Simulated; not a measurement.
# I8Lu2, r2SCAN: a self-consistent calculation at fixed positions

Program: an electronic-structure code (development build), plane waves with its own PAW datasets. The cell is a known structure type with other elements put in, then strained and with its atoms displaced. It was generated, and needn't be a real material.

## Input

Lengths are in Å, energies in eV and positions fractional. Keys for the starting density, mixing and convergence are left out.

```yaml
crystal:
  lattice:
    - [6.950637, 4.216029, 0.018647]
    - [6.910205, -4.149846, 0.033669]
    - [0.054449, 0.013149, -7.097191]
  atoms:
    - { symbol: I, position: [0.273003, 0.986463, 0.601296] }
    - { symbol: I, position: [0.999811, 0.739621, 0.911497] }
    - { symbol: I, position: [0.726502, 0.018382, 0.401592] }
    - { symbol: I, position: [0.993565, 0.252052, 0.105091] }
    - { symbol: I, position: [0.501006, 0.257424, 0.910884] }
    - { symbol: I, position: [0.749725, 0.477919, 0.561351] }
    - { symbol: I, position: [0.503456, 0.726977, 0.078982] }
    - { symbol: I, position: [0.267548, 0.509363, 0.44026] }
    - { symbol: Lu, position: [0.342728, 0.651826, 0.765025] }
    - { symbol: Lu, position: [0.672313, 0.343396, 0.240396] }
kpoints:
  mp_grid: { grid: [3, 3, 3], shift: [0.5, 0.0, 0.0] }
magnetization:
  spin_polarized: false
scf:
  occupations: { method: fermi_dirac, width: 0.0115 }
  lower_state_search: "off"
hamiltonian:
  pseudopotentials: { kind: paw }
  xc: r2scan
basis:
  ecutwfc: 500
```

## Result

- Free energy: -89721.0794 eV per cell, -8972.1079 eV per atom (its zero depends on the PAW datasets)
- Energy extrapolated to zero smearing: -89721.0739 eV per cell
- Valence electrons: 186
- k-points at the start of the run: 14
- Spin: not polarised

Electrons near each atom are the smooth valence density's integral over a sphere (radii in Å: I 1.40, Lu 1.40). The spheres may overlap, only waves up to 11 Å⁻¹ are summed, and the values aren't ionic charges.

| Atom | Electrons |
|---|---|
| I 1 | 15.09 |
| I 2 | 15.09 |
| I 3 | 15.09 |
| I 4 | 15.18 |
| I 5 | 15.11 |
| I 6 | 15.14 |
| I 7 | 15.17 |
| I 8 | 15.12 |
| Lu 9 | 22.97 |
| Lu 10 | 23.09 |

Long-wave Fourier components of the smooth valence density, as its integral over the cell times exp(-iG·r), in electrons:

| h k l | d, Å | Re | Im |
|---|---|---|---|
| 1 0 0 | 7.193 | -29.4 | 2.27 |
| 0 1 0 | 7.132 | -29.9 | -2.25 |
| 0 0 1 | 7.097 | 1.86 | -0.17 |
| 1 1 0 | 6.930 | 50.8 | -1.47 |
| 1 0 1 | 5.065 | 44.5 | -3.01 |
| 1 0 -1 | 5.039 | -40.8 | 3.15 |
| 0 1 -1 | 5.034 | 35.6 | 3.16 |
| 0 1 1 | 5.028 | -39.2 | 2.96 |
| 1 1 1 | 4.968 | -4.14 | -1.25 |
| 1 1 -1 | 4.949 | 8.04 | 1.70 |
| 1 -1 0 | 4.183 | -23.0 | 0.87 |
| 2 1 0 | 4.061 | -19.9 | 0.04 |
| 1 2 0 | 4.028 | -29.7 | 0.43 |
| 1 -1 1 | 3.609 | 18.0 | 0.93 |

This state isn't known to be the ground state.
